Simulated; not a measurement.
# As2Ir4, r2SCAN: a self-consistent calculation at fixed positions

Program: an electronic-structure code (development build), plane waves with its own PAW datasets. The cell is a known structure type with other elements put in, at an estimated volume. It was generated, and needn't be a real material.

## Input

Lengths are in Å, energies in eV and positions fractional. Keys for the starting density, mixing and convergence are left out.

```yaml
crystal:
  lattice:
    - [4.82575522, 0.0, 0.0]
    - [0.0, 4.77181852, 0.0]
    - [0.0, 0.0, 3.18382429]
  atoms:
    - { symbol: As, position: [0.0, 0.0, 0.0] }
    - { symbol: As, position: [0.5, 0.5, 0.5] }
    - { symbol: Ir, position: [0.304, 0.292, 0.0] }
    - { symbol: Ir, position: [0.696, 0.708, 0.0] }
    - { symbol: Ir, position: [0.804, 0.208, 0.5] }
    - { symbol: Ir, position: [0.196, 0.792, 0.5] }
kpoints:
  mp_grid: { grid: [4, 4, 6], shift: [0.0, 0.5, 0.5] }
magnetization:
  spin_polarized: false
scf:
  occupations: { method: fermi_dirac }
  lower_state_search: "off"
hamiltonian:
  pseudopotentials: { kind: paw }
  xc: r2scan
basis:
  ecutwfc: 500
```

## Result

- Free energy: -57505.9057 eV per cell, -9584.3176 eV per atom (its zero depends on the PAW datasets)
- Energy extrapolated to zero smearing: -57505.8726 eV per cell
- Valence electrons: 98
- k-points at the start of the run: 18
- Spin: not polarised

Electrons near each atom are the smooth valence density's integral over a sphere (radii in Å: As 1.40, Ir 1.40). The spheres may overlap, only waves up to 11 Å⁻¹ are summed, and the values aren't ionic charges.

| Atom | Electrons |
|---|---|
| As 1 | 18.22 |
| As 2 | 18.22 |
| Ir 3 | 17.33 |
| Ir 4 | 17.33 |
| Ir 5 | 17.33 |
| Ir 6 | 17.33 |

Long-wave Fourier components of the smooth valence density, as its integral over the cell times exp(-iG·r), in electrons:

| h k l | d, Å | Re | Im |
|---|---|---|---|
| 1 1 0 | 3.393 | 25.5 | 0.00 |
| 1 -1 0 | 3.393 | 25.5 | 0.00 |
| 1 0 1 | 2.658 | 6.79 | 0.00 |
| 1 0 -1 | 2.658 | 6.79 | 0.00 |
| 0 1 1 | 2.648 | 9.30 | 0.00 |
| 0 1 -1 | 2.648 | 9.30 | 0.00 |
| 2 0 0 | 2.413 | -7.06 | 0.00 |
| 0 2 0 | 2.386 | -9.49 | 0.00 |
| 1 1 1 | 2.322 | -27.0 | 0.00 |
| 1 1 -1 | 2.322 | -27.0 | 0.00 |
| 1 -1 1 | 2.322 | 27.0 | 0.00 |
| 1 -1 -1 | 2.322 | 27.0 | 0.00 |
| 2 1 0 | 2.153 | 16.0 | 0.00 |
| 2 -1 0 | 2.153 | -16.0 | 0.00 |

This state isn't known to be the ground state.
